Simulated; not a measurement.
# Ca3Mo7Ag2, LDA: a self-consistent calculation at fixed positions

Program: an electronic-structure code (development build), plane waves with its own PAW datasets. The cell is a known structure type with other elements put in, at an estimated volume. It was generated, and needn't be a real material.

## Input

Lengths are in Å, energies in eV and positions fractional. Keys for the starting density, mixing and convergence are left out.

```yaml
crystal:
  lattice:
    - [2.849938, 4.93623, 0.0]
    - [-2.849938, 4.93623, 0.0]
    - [0.0, -3.29082, 9.065918]
  atoms:
    - { symbol: Ca, position: [0.1429, 0.1429, 0.4287] }
    - { symbol: Ca, position: [0.8571, 0.8571, 0.5713] }
    - { symbol: Mo, position: [0.581, 0.581, 0.254] }
    - { symbol: Mo, position: [0.092, 0.581, 0.254] }
    - { symbol: Mo, position: [0.581, 0.092, 0.254] }
    - { symbol: Mo, position: [0.908, 0.419, 0.746] }
    - { symbol: Mo, position: [0.419, 0.419, 0.746] }
    - { symbol: Mo, position: [0.419, 0.908, 0.746] }
    - { symbol: Mo, position: [0.5, 0.5, 0.5] }
    - { symbol: Ca, position: [0.0, 0.0, 0.0] }
    - { symbol: Ag, position: [0.3356, 0.3356, 0.0068] }
    - { symbol: Ag, position: [0.6644, 0.6644, 0.9932] }
kpoints:
  mp_grid: { grid: [4, 4, 2], shift: [0.0, 0.0, 0.5] }
magnetization:
  spin_polarized: false
scf:
  occupations: { method: fermi_dirac }
  lower_state_search: "off"
hamiltonian:
  pseudopotentials: { kind: paw }
  xc: lda
basis:
  ecutwfc: 420
```

## Result

- Free energy: -54126.4805 eV per cell, -4510.5400 eV per atom (its zero depends on the PAW datasets)
- Energy extrapolated to zero smearing: -54126.2772 eV per cell
- Valence electrons: 166
- k-points at the start of the run: 10
- Spin: not polarised

Electrons near each atom are the smooth valence density's integral over a sphere (radii in Å: Ca 1.40, Mo 1.40, Ag 1.40). The spheres may overlap, only waves up to 11 Å⁻¹ are summed, and the values aren't ionic charges.

| Atom | Electrons |
|---|---|
| Ca 1 | 8.56 |
| Ca 2 | 8.56 |
| Mo 3 | 12.54 |
| Mo 4 | 12.54 |
| Mo 5 | 12.54 |
| Mo 6 | 12.54 |
| Mo 7 | 12.54 |
| Mo 8 | 12.54 |
| Mo 9 | 12.64 |
| Ca 10 | 8.37 |
| Ag 11 | 18.23 |
| Ag 12 | 18.23 |

Long-wave Fourier components of the smooth valence density, as its integral over the cell times exp(-iG·r), in electrons:

| h k l | d, Å | Re | Im |
|---|---|---|---|
| 0 0 1 | 9.066 | 13.7 | 0.00 |
| 1 1 -1 | 4.857 | -30.1 | 0.00 |
| 0 1 0 | 4.857 | -30.1 | 0.00 |
| 1 0 0 | 4.857 | -30.1 | 0.00 |
| 0 1 -1 | 4.640 | -8.87 | 0.00 |
| 1 0 -1 | 4.640 | -8.87 | 0.00 |
| 1 1 0 | 4.640 | -8.87 | 0.00 |
| 0 0 2 | 4.533 | -4.85 | 0.00 |
| 1 1 -2 | 3.995 | -3.33 | 0.00 |
| 0 1 1 | 3.995 | -3.33 | 0.00 |
| 1 0 1 | 3.995 | -3.33 | 0.00 |
| 0 1 -2 | 3.655 | -0.93 | 0.00 |
| 1 0 -2 | 3.655 | -0.93 | 0.00 |
| 1 1 1 | 3.655 | -0.95 | 0.00 |

This state isn't known to be the ground state.
